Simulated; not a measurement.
# O4Te6Hf2, PBE: a self-consistent calculation at fixed positions

Program: an electronic-structure code (development build), plane waves with its own PAW datasets. The cell is a known structure type with other elements put in, at an estimated volume. It was generated, and needn't be a real material.

## Input

Lengths are in Å, energies in eV and positions fractional. Keys for the starting density, mixing and convergence are left out.

```yaml
crystal:
  lattice:
    - [0.0, 3.919924, 0.0]
    - [9.760166, -1.959962, 0.0]
    - [0.869664, 0.0, -6.92294]
  atoms:
    - { symbol: O, position: [0.95292, 0.90584, 0.15249] }
    - { symbol: O, position: [0.04708, 0.09416, 0.84751] }
    - { symbol: Te, position: [0.41779, 0.83558, 0.36739] }
    - { symbol: Te, position: [0.58221, 0.16442, 0.63261] }
    - { symbol: Te, position: [0.24833, 0.49666, 0.78522] }
    - { symbol: Te, position: [0.75167, 0.50334, 0.21478] }
    - { symbol: O, position: [0.28786, 0.57572, 0.42929] }
    - { symbol: O, position: [0.71214, 0.42428, 0.57071] }
    - { symbol: Te, position: [0.91672, 0.83344, 0.82037] }
    - { symbol: Te, position: [0.08328, 0.16656, 0.17963] }
    - { symbol: Hf, position: [0.35375, 0.7075, 0.05456] }
    - { symbol: Hf, position: [0.64625, 0.2925, 0.94544] }
kpoints:
  mp_grid: { grid: [5, 2, 3], shift: [0.5, 0.5, 0.5] }
magnetization:
  spin_polarized: false
scf:
  occupations: { method: fermi_dirac, width: 0.0165 }
  lower_state_search: "off"
hamiltonian:
  pseudopotentials: { kind: paw }
  xc: pbe
basis:
  ecutwfc: 420
```

## Result

- Free energy: -75583.0073 eV per cell, -6298.5839 eV per atom (its zero depends on the PAW datasets)
- Energy extrapolated to zero smearing: -75583.0047 eV per cell
- Valence electrons: 172
- k-points at the start of the run: 15
- Spin: not polarised

Electrons near each atom are the smooth valence density's integral over a sphere (radii in Å: O 0.95, Te 1.40, Hf 1.40). The spheres may overlap, only waves up to 11 Å⁻¹ are summed, and the values aren't ionic charges.

| Atom | Electrons |
|---|---|
| O 1 | 5.41 |
| O 2 | 5.41 |
| Te 3 | 13.93 |
| Te 4 | 13.93 |
| Te 5 | 14.01 |
| Te 6 | 14.01 |
| O 7 | 5.39 |
| O 8 | 5.39 |
| Te 9 | 14.12 |
| Te 10 | 14.12 |
| Hf 11 | 24.06 |
| Hf 12 | 24.06 |

Long-wave Fourier components of the smooth valence density, as its integral over the cell times exp(-iG·r), in electrons:

| h k l | d, Å | Re | Im |
|---|---|---|---|
| 0 1 0 | 9.684 | -13.4 | 0.00 |
| 0 0 1 | 6.923 | 40.2 | 0.00 |
| 0 1 1 | 5.997 | 12.0 | 0.00 |
| 0 1 -1 | 5.327 | -24.5 | 0.00 |
| 0 2 0 | 4.842 | -26.5 | 0.00 |
| 0 2 1 | 4.223 | -36.3 | 0.00 |
| 1 0 0 | 3.842 | -16.7 | 0.00 |
| 1 -1 0 | 3.842 | -16.7 | 0.00 |
| 0 2 -1 | 3.754 | -21.2 | 0.00 |
| 0 0 2 | 3.462 | -2.00 | 0.00 |
| 0 1 2 | 3.396 | -11.4 | 0.00 |
| 1 0 1 | 3.395 | -2.88 | 0.00 |
| 1 -1 -1 | 3.395 | -2.89 | 0.00 |
| 1 1 0 | 3.351 | 45.4 | 0.00 |

This state isn't known to be the ground state.
